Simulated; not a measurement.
# Y2Rb2Te8, LDA: a self-consistent calculation at fixed positions

Program: an electronic-structure code (development build), plane waves with its own PAW datasets. The cell is a known structure type with other elements put in, at an estimated volume, with no exact symmetry. It was generated, and needn't be a real material.

## Input

Lengths are in Å, energies in eV and positions fractional. Keys for the starting density, mixing and convergence are left out.

```yaml
crystal:
  lattice:
    - [6.70747516, -0.00869454, 0.00712579]
    - [-0.00869454, 6.72621185, -0.01085528]
    - [0.00932025, -0.01420003, 8.7962126]
  atoms:
    - { symbol: "Y", position: [0.264078, 0.23618, 0.487782] }
    - { symbol: "Y", position: [0.76031, 0.752554, 0.477974] }
    - { symbol: Rb, position: [0.225189, 0.239135, 0.972425] }
    - { symbol: Rb, position: [0.774929, 0.746383, 0.015192] }
    - { symbol: Te, position: [0.620502, 0.110682, 0.285659] }
    - { symbol: Te, position: [0.390507, 0.601655, 0.313937] }
    - { symbol: Te, position: [0.887927, 0.370101, 0.313693] }
    - { symbol: Te, position: [0.073357, 0.897541, 0.297743] }
    - { symbol: Te, position: [0.64663, 0.410273, 0.72516] }
    - { symbol: Te, position: [0.372943, 0.899099, 0.725223] }
    - { symbol: Te, position: [0.935975, 0.117498, 0.696454] }
    - { symbol: Te, position: [0.114185, 0.593603, 0.729452] }
kpoints:
  mp_grid: { grid: [3, 3, 2], shift: [0.5, 0.5, 0.0] }
magnetization:
  spin_polarized: false
scf:
  occupations: { method: fermi_dirac }
  lower_state_search: "off"
hamiltonian:
  pseudopotentials: { kind: paw }
  xc: lda
basis:
  ecutwfc: 420
```

## Result

- Free energy: -68459.9900 eV per cell, -5704.9992 eV per atom (its zero depends on the PAW datasets)
- Energy extrapolated to zero smearing: -68459.9397 eV per cell
- Valence electrons: 168
- k-points at the start of the run: 10
- Spin: not polarised

Electrons near each atom are the smooth valence density's integral over a sphere (radii in Å: Y 1.40, Rb 1.40, Te 1.40). The spheres may overlap, only waves up to 11 Å⁻¹ are summed, and the values aren't ionic charges.

| Atom | Electrons |
|---|---|
| Y 1 | 8.87 |
| Y 2 | 8.88 |
| Rb 3 | 7.50 |
| Rb 4 | 7.48 |
| Te 5 | 14.28 |
| Te 6 | 14.15 |
| Te 7 | 14.29 |
| Te 8 | 14.22 |
| Te 9 | 14.12 |
| Te 10 | 14.17 |
| Te 11 | 14.19 |
| Te 12 | 14.15 |

Long-wave Fourier components of the smooth valence density, as its integral over the cell times exp(-iG·r), in electrons:

| h k l | d, Å | Re | Im |
|---|---|---|---|
| 0 0 1 | 8.796 | -34.4 | 0.65 |
| 0 1 0 | 6.726 | 0.49 | -3.23 |
| 1 0 0 | 6.707 | 9.57 | 0.95 |
| 0 1 -1 | 5.351 | -0.41 | 6.21 |
| 1 0 1 | 5.339 | 6.68 | 1.59 |
| 0 1 1 | 5.335 | 0.47 | -1.86 |
| 1 0 -1 | 5.328 | -10.0 | -3.55 |
| 1 -1 0 | 4.756 | -7.10 | -0.68 |
| 1 1 0 | 4.743 | 13.7 | -6.00 |
| 0 0 2 | 4.398 | -56.5 | 15.5 |
| 1 -1 1 | 4.190 | 7.36 | -6.64 |
| 1 -1 -1 | 4.177 | -0.66 | 1.31 |
| 1 1 -1 | 4.176 | -21.1 | 4.56 |
| 1 1 1 | 4.174 | 2.13 | 0.17 |

This state isn't known to be the ground state.
